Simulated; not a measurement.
# Y2Pd4Si4, RPBE: a self-consistent calculation at fixed positions

Program: an electronic-structure code (development build), plane waves with its own PAW datasets. The cell matches entry 1539347 of the Crystallography Open Database, at 0.995 times its volume per atom.

## Input

Lengths are in Å, energies in eV and positions fractional. Keys for the starting density, mixing and convergence are left out.

```yaml
crystal:
  lattice:
    - [0.0, 4.117915, 0.0]
    - [8.23583, 0.0, 0.0]
    - [2.058957, 2.058957, -4.912547]
  atoms:
    - { symbol: "Y", position: [0.0, 0.0, 0.0] }
    - { symbol: "Y", position: [0.0, 0.5, 0.0] }
    - { symbol: Pd, position: [0.75, 0.125, 0.5] }
    - { symbol: Pd, position: [0.75, 0.625, 0.5] }
    - { symbol: Pd, position: [0.25, 0.375, 0.5] }
    - { symbol: Pd, position: [0.25, 0.875, 0.5] }
    - { symbol: Si, position: [0.375, 0.1875, 0.25] }
    - { symbol: Si, position: [0.375, 0.6875, 0.25] }
    - { symbol: Si, position: [0.625, 0.3125, 0.75] }
    - { symbol: Si, position: [0.625, 0.8125, 0.75] }
kpoints:
  mp_grid: { grid: [5, 3, 4], shift: [0.5, 0.0, 0.5] }
magnetization:
  spin_polarized: true
  magnetic_field: 5.86
scf:
  occupations: { method: fermi_dirac, width: 0.0979 }
hamiltonian:
  pseudopotentials: { kind: paw }
  xc: rpbe
basis:
  ecutwfc: 420
```

## Result

- Free energy: -38197.6267 eV per cell, -3819.7627 eV per atom (its zero depends on the PAW datasets)
- Energy extrapolated to zero smearing: -38197.5524 eV per cell
- Valence electrons: 110
- k-points at the start of the run: 30
- Spin: collinear, with every site's spin moment under 0.01 μB

Electrons near each atom are the smooth valence density's integral over a sphere (radii in Å: Y 1.40, Pd 1.40, Si 1.40). The spheres may overlap, only waves up to 11 Å⁻¹ are summed, and the values aren't ionic charges.

| Atom | Electrons |
|---|---|
| Y 1 | 8.83 |
| Y 2 | 8.83 |
| Pd 3 | 17.68 |
| Pd 4 | 17.68 |
| Pd 5 | 17.68 |
| Pd 6 | 17.68 |
| Si 7 | 3.80 |
| Si 8 | 3.80 |
| Si 9 | 3.80 |
| Si 10 | 3.80 |

Long-wave Fourier components of the smooth valence density, as its integral over the cell times exp(-iG·r), in electrons:

| h k l | d, Å | Re | Im |
|---|---|---|---|
| 0 0 1 | 4.912 | -44.5 | 0.00 |
| 0 2 0 | 3.798 | 8.07 | 0.00 |
| 1 0 0 | 3.798 | 8.08 | 0.00 |
| 1 0 1 | 3.798 | 8.08 | 0.00 |
| 0 2 1 | 3.798 | 8.07 | 0.00 |
| 1 2 1 | 2.912 | -31.6 | 0.00 |
| 1 -2 0 | 2.912 | -31.6 | 0.00 |
| 0 2 -1 | 2.563 | 10.2 | 0.00 |
| 1 0 2 | 2.563 | 10.2 | 0.00 |
| 1 0 -1 | 2.563 | 10.2 | 0.00 |
| 0 2 2 | 2.563 | 10.2 | 0.00 |
| 1 2 0 | 2.505 | 47.6 | 0.00 |
| 1 -2 1 | 2.505 | 47.6 | 0.00 |
| 1 2 2 | 2.505 | 47.6 | 0.00 |

This state isn't known to be the ground state.
